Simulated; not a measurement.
# Au4Bi8, r2SCAN: a self-consistent calculation at fixed positions

Program: an electronic-structure code (development build), plane waves with its own PAW datasets. The cell is a known structure type with other elements put in, at an estimated volume, with no exact symmetry. It was generated, and needn't be a real material.

## Input

Lengths are in Å, energies in eV and positions fractional. Keys for the starting density, mixing and convergence are left out.

```yaml
crystal:
  lattice:
    - [6.93388775, 0.1169147, 0.0491697]
    - [0.1169147, 6.88243859, -0.04249274]
    - [0.0491697, -0.04249274, 6.86340483]
  atoms:
    - { symbol: Au, position: [0.991253, 0.01144, 0.990986] }
    - { symbol: Au, position: [0.5085, 0.011097, 0.503489] }
    - { symbol: Au, position: [0.508335, 0.487337, 0.01254] }
    - { symbol: Au, position: [0.996001, 0.506532, 0.499741] }
    - { symbol: Bi, position: [0.385936, 0.37484, 0.36456] }
    - { symbol: Bi, position: [0.098937, 0.621193, 0.877499] }
    - { symbol: Bi, position: [0.871526, 0.122496, 0.618946] }
    - { symbol: Bi, position: [0.621832, 0.887434, 0.117652] }
    - { symbol: Bi, position: [0.61804, 0.632435, 0.622807] }
    - { symbol: Bi, position: [0.883627, 0.362297, 0.133758] }
    - { symbol: Bi, position: [0.136577, 0.878907, 0.368699] }
    - { symbol: Bi, position: [0.368026, 0.133584, 0.881139] }
kpoints:
  mp_grid: { grid: [3, 3, 3], shift: [0.0, 0.0, 0.0] }
magnetization:
  spin_polarized: false
scf:
  occupations: { method: fermi_dirac }
  lower_state_search: "off"
hamiltonian:
  pseudopotentials: { kind: paw }
  xc: r2scan
basis:
  ecutwfc: 500
```

## Result

- Free energy: -151941.9715 eV per cell, -12661.8310 eV per atom (its zero depends on the PAW datasets)
- Energy extrapolated to zero smearing: -151941.8774 eV per cell
- Valence electrons: 196
- k-points at the start of the run: 14
- Spin: not polarised

Electrons near each atom are the smooth valence density's integral over a sphere (radii in Å: Au 1.40, Bi 1.40). The spheres may overlap, only waves up to 11 Å⁻¹ are summed, and the values aren't ionic charges.

| Atom | Electrons |
|---|---|
| Au 1 | 18.00 |
| Au 2 | 17.97 |
| Au 3 | 17.93 |
| Au 4 | 17.92 |
| Bi 5 | 12.88 |
| Bi 6 | 12.84 |
| Bi 7 | 12.86 |
| Bi 8 | 12.84 |
| Bi 9 | 12.83 |
| Bi 10 | 12.91 |
| Bi 11 | 12.82 |
| Bi 12 | 12.87 |

Long-wave Fourier components of the smooth valence density, as its integral over the cell times exp(-iG·r), in electrons:

| h k l | d, Å | Re | Im |
|---|---|---|---|
| 1 0 0 | 6.930 | 0.21 | 3.52 |
| 0 1 0 | 6.879 | 1.49 | -4.91 |
| 0 0 1 | 6.862 | 0.83 | -2.01 |
| 1 1 0 | 4.967 | -1.03 | 2.22 |
| 1 0 1 | 4.912 | -0.18 | 2.33 |
| 0 1 -1 | 4.890 | 2.35 | -4.82 |
| 1 0 -1 | 4.841 | 3.01 | -2.99 |
| 0 1 1 | 4.828 | -1.55 | -1.25 |
| 1 -1 0 | 4.801 | -0.71 | -1.19 |
| 1 1 1 | 4.026 | 25.9 | -3.21 |
| 1 1 -1 | 4.021 | 26.8 | 3.30 |
| 1 -1 1 | 3.970 | 29.3 | 1.28 |
| 1 -1 -1 | 3.900 | 29.3 | -0.67 |
| 2 0 0 | 3.465 | 56.1 | -0.24 |

This state isn't known to be the ground state.
